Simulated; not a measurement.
# Pb2Au3, a composed functional: a self-consistent calculation at fixed positions

Program: an electronic-structure code (development build), plane waves with its own PAW datasets. The cell is a crystal's, with a point defect. It was generated, and needn't be a real material.

## Input

Lengths are in Å, energies in eV and positions fractional. Keys for the starting density, mixing and convergence are left out.

```yaml
crystal:
  lattice:
    - [0.011015, 4.080662, 4.079441]
    - [4.00974, 0.034043, 4.056413]
    - [4.011533, 4.059428, 0.03225]
  atoms:
    - { symbol: Pb, position: [0.026453, 0.990475, 0.005403] }
    - { symbol: Pb, position: [0.223127, 0.279857, 0.262765] }
    - { symbol: Au, position: [0.617272, 0.627504, 0.639981] }
    - { symbol: Au, position: [0.619888, 0.647498, 0.133708] }
    - { symbol: Au, position: [0.611777, 0.148618, 0.603037] }
kpoints:
  mp_grid: { grid: [2, 2, 2], shift: [0, 0, 0] }
magnetization:
  spin_polarized: false
scf:
  occupations: { method: fermi_dirac, width: 0.1053 }
hamiltonian:
  pseudopotentials: { kind: paw }
  xc:
    exchange: pbe
    correlation: pbe
    exx: { coeff: 0.264, omega: 0.298 }
basis:
  ecutwfc: 420
```

## Result

The hybrid ran on the mesh above. Its free energy and density were then corrected to a 4×4×4 mesh, by adding the change that a PBE run showed between the two meshes.

- Free energy: -63277.4605 eV per cell, -12655.4921 eV per atom (its zero depends on the PAW datasets)
- Valence electrons: 85
- k-points at the start of the run: 8
- Spin: not polarised

Electrons near each atom are the smooth valence density's integral over a sphere (radii in Å: Pb 1.40, Au 1.40). The spheres may overlap, only waves up to 11 Å⁻¹ are summed, and the values aren't ionic charges.

| Atom | Electrons |
|---|---|
| Pb 1 | 11.87 |
| Pb 2 | 11.87 |
| Au 3 | 17.78 |
| Au 4 | 17.78 |
| Au 5 | 17.78 |

Long-wave Fourier components of the smooth valence density, as its integral over the cell times exp(-iG·r), in electrons:

| h k l | d, Å | Re | Im |
|---|---|---|---|
| 1 1 1 | 4.690 | 0.26 | -1.54 |
| 1 0 0 | 4.673 | -22.4 | 18.9 |
| 0 0 1 | 4.641 | -2.28 | -1.01 |
| 0 1 0 | 4.638 | -2.40 | 1.45 |
| 1 0 1 | 4.053 | 2.69 | -16.8 |
| 1 1 0 | 4.051 | -0.21 | -15.2 |
| 0 1 1 | 4.005 | 1.70 | 16.9 |
| 2 1 1 | 2.885 | 25.0 | -1.23 |
| 1 1 2 | 2.853 | 2.88 | 4.04 |
| 1 2 1 | 2.852 | 2.13 | -4.22 |
| 0 1 -1 | 2.846 | 3.28 | 4.91 |
| 1 0 -1 | 2.845 | 24.9 | 0.80 |
| 1 -1 0 | 2.844 | 24.6 | 0.95 |
| 2 1 2 | 2.453 | 8.48 | -18.7 |

This state isn't known to be the ground state.
